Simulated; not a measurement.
# AuCs, a composed functional: a self-consistent calculation at fixed positions

Program: an electronic-structure code (development build), plane waves with its own PAW datasets. The system is an isolated atom, molecule or cluster in a periodic box.

## Input

Lengths are in Å, energies in eV and positions fractional. Keys for the starting density, mixing and convergence are left out.

```yaml
crystal:
  lattice:
    - [10.991397, 0.0, 0.0]
    - [0.0, 14.516987, 0.0]
    - [0.0, 0.0, 13.283564]
  atoms:
    - { symbol: Au, position: [0.194778, 0.887263, 0.424594] }
    - { symbol: Cs, position: [0.087922, 0.072888, 0.174635] }
kpoints:
  mp_grid: { grid: [1, 1, 1], shift: [0.0, 0.0, 0.0] }
magnetization:
  spin_polarized: false
scf:
  occupations: { method: fermi_dirac }
  lower_state_search: "off"
hamiltonian:
  pseudopotentials: { kind: paw }
  xc:
    exchange: { pbe: { weight: 1.0, kappa: 1.174, mu: 0.2007 } }
    correlation: pbe
basis:
  ecutwfc: 420
```

## Result

- Free energy: -18783.1241 eV per cell, -9391.5621 eV per atom (its zero depends on the PAW datasets)
- Energy extrapolated to zero smearing: -18783.1162 eV per cell
- Valence electrons: 28
- k-points at the start of the run: 1
- Spin: not polarised

Electrons near each atom are the smooth valence density's integral over a sphere (radii in Å: Au 1.40, Cs 1.40). The spheres may overlap, only waves up to 11 Å⁻¹ are summed, and the values aren't ionic charges.

| Atom | Electrons |
|---|---|
| Au 1 | 17.68 |
| Cs 2 | 6.66 |

Long-wave Fourier components of the smooth valence density, as its integral over the cell times exp(-iG·r), in electrons:

| h k l | d, Å | Re | Im |
|---|---|---|---|
| 0 1 0 | 14.517 | 21.7 | 8.99 |
| 0 0 1 | 13.284 | -13.5 | -15.7 |
| 1 0 0 | 10.991 | 12.9 | -21.7 |
| 0 1 1 | 9.800 | -6.93 | -24.7 |
| 0 1 -1 | 9.800 | -12.2 | 0.25 |
| 1 1 0 | 8.763 | 19.8 | -15.3 |
| 1 -1 0 | 8.763 | 0.84 | -17.9 |
| 1 0 1 | 8.468 | -14.0 | 5.19 |
| 1 0 -1 | 8.468 | 8.54 | 21.9 |
| 1 1 1 | 7.315 | -21.3 | -5.25 |
| 1 1 -1 | 7.315 | -2.81 | 15.5 |
| 1 -1 1 | 7.315 | 0.40 | 11.3 |
| 1 -1 -1 | 7.315 | 16.9 | 17.8 |
| 0 2 0 | 7.258 | 7.04 | 12.1 |

This state isn't known to be the ground state.
